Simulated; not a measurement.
# Rh3SmB, r2SCAN +U with spin-orbit coupling: a self-consistent calculation at fixed positions

Program: an electronic-structure code (development build), plane waves with its own PAW datasets. The cell is strained, with displaced atoms. It was generated, and needn't be a real material.

## Input

Lengths are in Å, energies in eV and positions fractional. Keys for the starting density, mixing and convergence are left out.

```yaml
crystal:
  lattice:
    - [4.178361, -0.030553, 0.020195]
    - [-0.030553, 4.15778, 0.025766]
    - [0.020195, 0.025766, 4.124651]
  atoms:
    - { symbol: Rh, position: [0.978644, 0.486332, 0.498216], spin: 1, spin_axis: [0.0049, 0.00625, 0.99997] }
    - { symbol: Rh, position: [0.493608, 0.988506, 0.509853], spin: -1, spin_axis: [0.0049, 0.00625, 0.99997] }
    - { symbol: Rh, position: [0.509901, 0.519181, 0.999645], spin: 1, spin_axis: [0.0049, 0.00625, 0.99997] }
    - { symbol: Sm, position: [0.010551, 0.997614, 0.00628], spin: -5, spin_axis: [0.0049, 0.00625, 0.99997] }
    - { symbol: B, position: [0.50626, 0.492753, 0.495062] }
kpoints:
  mp_grid: { grid: [4, 4, 5], shift: [0.5, 0.0, 0.5] }
magnetization:
  noncollinear: true
  spin_orbit: true
scf:
  occupations: { method: cold, width: 0.074 }
hamiltonian:
  pseudopotentials: { kind: paw_fr }
  xc: r2scan
  hubbard:
    projectors: all-electron-ortho-atomic
    sites:
      - { species: Rh, l: d, u_eff: 1.64 }
      - { species: Sm, l: f, u_eff: 2.13 }
basis:
  ecutwfc: 500
```

## Result

- Free energy: -27622.0007 eV per cell, -5524.4001 eV per atom (its zero depends on the PAW datasets)
- Energy extrapolated to zero smearing: -27622.0001 eV per cell
- Valence electrons: 70
- k-points at the start of the run: 80
- Spin: spinor wavefunctions
- Total spin moment of the cell: about (0.0, 0.0, -4.3) μB

Electrons near each atom are the smooth valence density's integral over a sphere (radii in Å: Rh 1.40, Sm 1.40, B 1.15). The spheres may overlap, only waves up to 11 Å⁻¹ are summed, and the values aren't ionic charges. The spin moments are the program's own, under a smooth weight round each atom that overlaps its neighbours', so an atom can show some of a neighbour's spin and they needn't add up to the total.

| Atom | Electrons | Spin moment (x, y, z), μB |
|---|---|---|
| Rh 1 | 16.63 | 0.00, 0.00, 0.32 |
| Rh 2 | 16.62 | 0.00, 0.00, 0.33 |
| Rh 3 | 16.65 | 0.00, 0.00, 0.31 |
| Sm 4 | 13.78 | -0.02, -0.03, -4.88 |
| B 5 | 3.51 | 0.00, 0.00, 0.03 |

Eigenvalues of the Hubbard occupation matrices (spin and orbital together):

- Rh 1 4d: 0.70 0.70 0.82 0.83 0.84 0.84 0.85 0.91 0.92 0.94
- Rh 2 4d: 0.69 0.70 0.82 0.83 0.84 0.85 0.85 0.90 0.92 0.94
- Rh 3 4d: 0.70 0.72 0.82 0.83 0.84 0.84 0.85 0.90 0.91 0.94
- Sm 4 4f: 0.01 0.01 0.01 0.01 0.01 0.01 0.01 0.05 0.07 1.00 1.00 1.00 1.00 1.00

Long-wave Fourier components of the smooth valence density, as its integral over the cell times exp(-iG·r), in electrons:

| h k l | d, Å | Re | Im |
|---|---|---|---|
| 1 0 0 | 4.178 | -4.16 | 1.42 |
| 0 1 0 | 4.157 | -3.94 | 1.50 |
| 0 0 1 | 4.124 | -4.03 | 0.20 |
| 1 -1 0 | 2.969 | -0.89 | -0.38 |
| 1 0 1 | 2.950 | -0.79 | -2.05 |
| 0 1 1 | 2.946 | -0.86 | 2.07 |
| 1 1 0 | 2.925 | -0.76 | -5.85 |
| 1 0 -1 | 2.921 | -0.85 | 0.12 |
| 0 1 -1 | 2.910 | -0.77 | 1.13 |
| 1 -1 -1 | 2.412 | 31.7 | 0.91 |
| 1 -1 1 | 2.407 | 31.5 | -0.51 |
| 1 1 1 | 2.404 | 31.1 | 0.26 |
| 1 1 -1 | 2.369 | 30.5 | 1.65 |
| 2 0 0 | 2.089 | 27.0 | 0.84 |

This state isn't known to be the ground state. An open f shell has many self-consistent states, and a run often ends in a higher one.
